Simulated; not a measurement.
# In2ZnTe4, PBE: a self-consistent calculation at fixed positions

Program: an electronic-structure code (development build), plane waves with its own PAW datasets. The cell is a known structure type with other elements put in, then strained and with its atoms displaced. It was generated, and needn't be a real material.

## Input

Lengths are in Å, energies in eV and positions fractional. Keys for the starting density, mixing and convergence are left out.

```yaml
crystal:
  lattice:
    - [-0.017561, 5.914937, 0.091071]
    - [5.970433, -0.017561, 0.044173]
    - [2.932271, 2.857632, -5.876369]
  atoms:
    - { symbol: In, position: [0.739809, 0.22148, 0.526267] }
    - { symbol: Zn, position: [0.011091, 0.000152, 0.010478] }
    - { symbol: Te, position: [0.327637, 0.440159, 0.726232] }
    - { symbol: Te, position: [0.613352, 0.082986, 0.313029] }
    - { symbol: Te, position: [0.906711, 0.851171, 0.745382] }
    - { symbol: Te, position: [0.109551, 0.682407, 0.281719] }
    - { symbol: In, position: [0.511351, 0.555424, 0.97631] }
kpoints:
  mp_grid: { grid: [4, 4, 3], shift: [0.5, 0.0, 0.0] }
magnetization:
  spin_polarized: false
scf:
  occupations: { method: fermi_dirac }
  lower_state_search: "off"
hamiltonian:
  pseudopotentials: { kind: paw }
  xc: pbe
basis:
  ecutwfc: 420
```

## Result

- Free energy: -42434.1995 eV per cell, -6062.0285 eV per atom (its zero depends on the PAW datasets)
- Energy extrapolated to zero smearing: -42434.1989 eV per cell
- Valence electrons: 102
- k-points at the start of the run: 24
- Spin: not polarised

Electrons near each atom are the smooth valence density's integral over a sphere (radii in Å: In 1.40, Zn 1.40, Te 1.40). The spheres may overlap, only waves up to 11 Å⁻¹ are summed, and the values aren't ionic charges.

| Atom | Electrons |
|---|---|
| In 1 | 11.77 |
| Zn 2 | 11.41 |
| Te 3 | 14.14 |
| Te 4 | 14.32 |
| Te 5 | 14.35 |
| Te 6 | 14.21 |
| In 7 | 11.60 |

Long-wave Fourier components of the smooth valence density, as its integral over the cell times exp(-iG·r), in electrons:

| h k l | d, Å | Re | Im |
|---|---|---|---|
| 0 0 1 | 5.941 | 0.31 | 3.77 |
| 0 1 0 | 5.367 | 3.99 | 4.43 |
| 1 0 0 | 5.360 | 4.22 | 6.43 |
| 0 1 1 | 5.303 | -1.87 | 2.94 |
| 1 0 1 | 5.230 | 5.23 | -8.74 |
| 1 -1 0 | 4.214 | 7.26 | 3.66 |
| 1 1 1 | 4.188 | 8.04 | -10.8 |
| 1 1 0 | 3.476 | 26.0 | 39.3 |
| 1 -1 -1 | 3.456 | 36.1 | -36.0 |
| 1 -1 1 | 3.419 | 23.1 | 35.6 |
| 1 1 2 | 3.372 | 16.3 | -41.5 |
| 1 0 -1 | 3.339 | 1.65 | -9.50 |
| 0 1 -1 | 3.324 | -2.36 | 19.9 |
| 0 1 2 | 3.278 | -0.44 | -11.1 |

This state isn't known to be the ground state.
